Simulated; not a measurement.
# EuNiF6, a composed functional: a self-consistent calculation at fixed positions

Program: an electronic-structure code (development build), plane waves with its own PAW datasets. The cell is a known structure type with other elements put in, then strained and with its atoms displaced. It was generated, and needn't be a real material.

## Input

Lengths are in Å, energies in eV and positions fractional. Keys for the starting density, mixing and convergence are left out.

```yaml
crystal:
  lattice:
    - [3.515992, 2.031411, 2.200974]
    - [-3.504613, 2.042961, 2.172202]
    - [0.015692, -4.14131, 2.248198]
  atoms:
    - { symbol: Eu, position: [0.495688, 0.481052, 0.493604] }
    - { symbol: Ni, position: [0.000347, 0.017786, 0.01072] }
    - { symbol: F, position: [0.280218, 0.912038, 0.279472] }
    - { symbol: F, position: [0.264296, 0.27104, 0.913751] }
    - { symbol: F, position: [0.91814, 0.260608, 0.273397] }
    - { symbol: F, position: [0.734527, 0.082862, 0.722051] }
    - { symbol: F, position: [0.082839, 0.710587, 0.716259] }
    - { symbol: F, position: [0.719054, 0.72601, 0.087717] }
kpoints:
  mp_grid: { grid: [4, 4, 4], shift: [0.0, 0.0, 0.0] }
magnetization:
  spin_polarized: false
scf:
  occupations: { method: methfessel_paxton, width: 0.2454 }
hamiltonian:
  pseudopotentials: { kind: paw }
  xc: { exchange: r2scan, correlation: pbe }
basis:
  ecutwfc: 500
```

## Result

- Free energy: -19480.2940 eV per cell, -2435.0368 eV per atom (its zero depends on the PAW datasets)
- Energy extrapolated to zero smearing: -19480.2827 eV per cell
- Valence electrons: 77
- k-points at the start of the run: 36
- Spin: not polarised

Electrons near each atom are the smooth valence density's integral over a sphere (radii in Å: Eu 1.40, Ni 1.38, F 0.96). The spheres may overlap, only waves up to 11 Å⁻¹ are summed, and the values aren't ionic charges.

| Atom | Electrons |
|---|---|
| Eu 1 | 14.33 |
| Ni 2 | 19.92 |
| F 3 | 6.76 |
| F 4 | 6.80 |
| F 5 | 6.85 |
| F 6 | 6.78 |
| F 7 | 6.73 |
| F 8 | 6.75 |

Long-wave Fourier components of the smooth valence density, as its integral over the cell times exp(-iG·r), in electrons:

| h k l | d, Å | Re | Im |
|---|---|---|---|
| 0 0 1 | 4.562 | 9.20 | -1.62 |
| 1 0 0 | 4.478 | 10.4 | -0.43 |
| 0 1 0 | 4.453 | 10.1 | -3.11 |
| 0 1 -1 | 3.557 | 21.4 | 0.66 |
| 1 0 -1 | 3.547 | 21.7 | 0.12 |
| 1 -1 0 | 3.510 | 21.7 | 2.18 |
| 1 0 1 | 2.932 | 19.9 | 0.58 |
| 0 1 1 | 2.912 | 19.9 | -2.06 |
| 1 1 0 | 2.894 | 19.6 | -0.56 |
| 1 -1 1 | 2.793 | 15.2 | 1.22 |
| 1 1 -1 | 2.778 | 14.7 | -1.79 |
| 1 -1 -1 | 2.772 | 15.1 | 4.26 |
| 0 0 2 | 2.281 | 5.67 | -1.48 |
| 2 0 0 | 2.239 | 5.77 | 0.21 |

This state isn't known to be the ground state.
